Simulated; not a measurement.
# Ti8B8, PBE: a self-consistent calculation at fixed positions

Program: an electronic-structure code (development build), plane waves with its own PAW datasets. The cell is a slab in vacuum. It was generated, and needn't be a real material.

## Input

Lengths are in Å, energies in eV and positions fractional. Keys for the starting density, mixing and convergence are left out.

```yaml
crystal:
  lattice:
    - [3.244185, 0.0, 0.0]
    - [0.089101, 4.589752, 0.0]
    - [0.0, 0.0, 25.234105]
  atoms:
    - { symbol: Ti, position: [0.248834, 0.121227, 0.013645] }
    - { symbol: Ti, position: [0.226351, 0.028787, 0.266108] }
    - { symbol: Ti, position: [0.753878, 0.807167, 0.180251] }
    - { symbol: Ti, position: [0.689736, 0.761995, 0.426081] }
    - { symbol: Ti, position: [0.750556, 0.608509, 0.052815] }
    - { symbol: Ti, position: [0.718336, 0.534712, 0.302393] }
    - { symbol: Ti, position: [0.239434, 0.34587, 0.133922] }
    - { symbol: Ti, position: [0.190863, 0.259109, 0.38884] }
    - { symbol: B, position: [0.193617, 0.556869, 0.230902] }
    - { symbol: B, position: [0.137262, 0.453778, 0.479524] }
    - { symbol: B, position: [0.715884, 0.344052, 0.219033] }
    - { symbol: B, position: [0.664278, 0.27221, 0.46328] }
    - { symbol: B, position: [0.711898, 0.089924, 0.09322] }
    - { symbol: B, position: [0.711979, 0.022184, 0.340844] }
    - { symbol: B, position: [0.250884, 0.850393, 0.105361] }
    - { symbol: B, position: [0.216539, 0.819699, 0.35455] }
kpoints:
  mp_grid: { grid: [6, 4, 1], shift: [0.0, 0.0, 0.0] }
magnetization:
  spin_polarized: false
scf:
  occupations: { method: fermi_dirac }
  lower_state_search: "off"
hamiltonian:
  pseudopotentials: { kind: paw }
  xc: pbe
basis:
  ecutwfc: 420
```

## Result

- Free energy: -21248.6895 eV per cell, -1328.0431 eV per atom (its zero depends on the PAW datasets)
- Energy extrapolated to zero smearing: -21248.4599 eV per cell
- Valence electrons: 120
- k-points at the start of the run: 14
- Spin: not polarised

Electrons near each atom are the smooth valence density's integral over a sphere (radii in Å: Ti 1.40, B 1.15). The spheres may overlap, only waves up to 11 Å⁻¹ are summed, and the values aren't ionic charges.

| Atom | Electrons |
|---|---|
| Ti 1 | 10.64 |
| Ti 2 | 11.03 |
| Ti 3 | 11.04 |
| Ti 4 | 10.88 |
| Ti 5 | 10.89 |
| Ti 6 | 11.07 |
| Ti 7 | 11.08 |
| Ti 8 | 11.13 |
| B 9 | 2.99 |
| B 10 | 2.60 |
| B 11 | 2.89 |
| B 12 | 2.74 |
| B 13 | 2.91 |
| B 14 | 3.00 |
| B 15 | 2.89 |
| B 16 | 3.00 |

Long-wave Fourier components of the smooth valence density, as its integral over the cell times exp(-iG·r), in electrons:

| h k l | d, Å | Re | Im |
|---|---|---|---|
| 0 0 1 | 25.234 | 7.75 | -75.9 |
| 0 0 2 | 12.617 | 0.00 | 0.68 |
| 0 0 3 | 8.411 | 9.69 | -24.2 |
| 0 0 4 | 6.309 | -0.49 | -1.91 |
| 0 0 5 | 5.047 | 8.24 | -13.5 |
| 0 1 0 | 4.590 | -1.87 | -0.63 |
| 0 1 1 | 4.516 | 4.08 | -0.52 |
| 0 1 -1 | 4.516 | -0.07 | -3.47 |
| 0 1 2 | 4.313 | 0.56 | -1.83 |
| 0 1 -2 | 4.313 | -3.36 | -6.69 |
| 0 0 6 | 4.206 | -2.41 | 0.30 |
| 0 1 3 | 4.029 | 1.97 | -0.08 |
| 0 1 -3 | 4.029 | 5.13 | -12.2 |
| 0 1 4 | 3.711 | 2.27 | 7.19 |

This state isn't known to be the ground state.
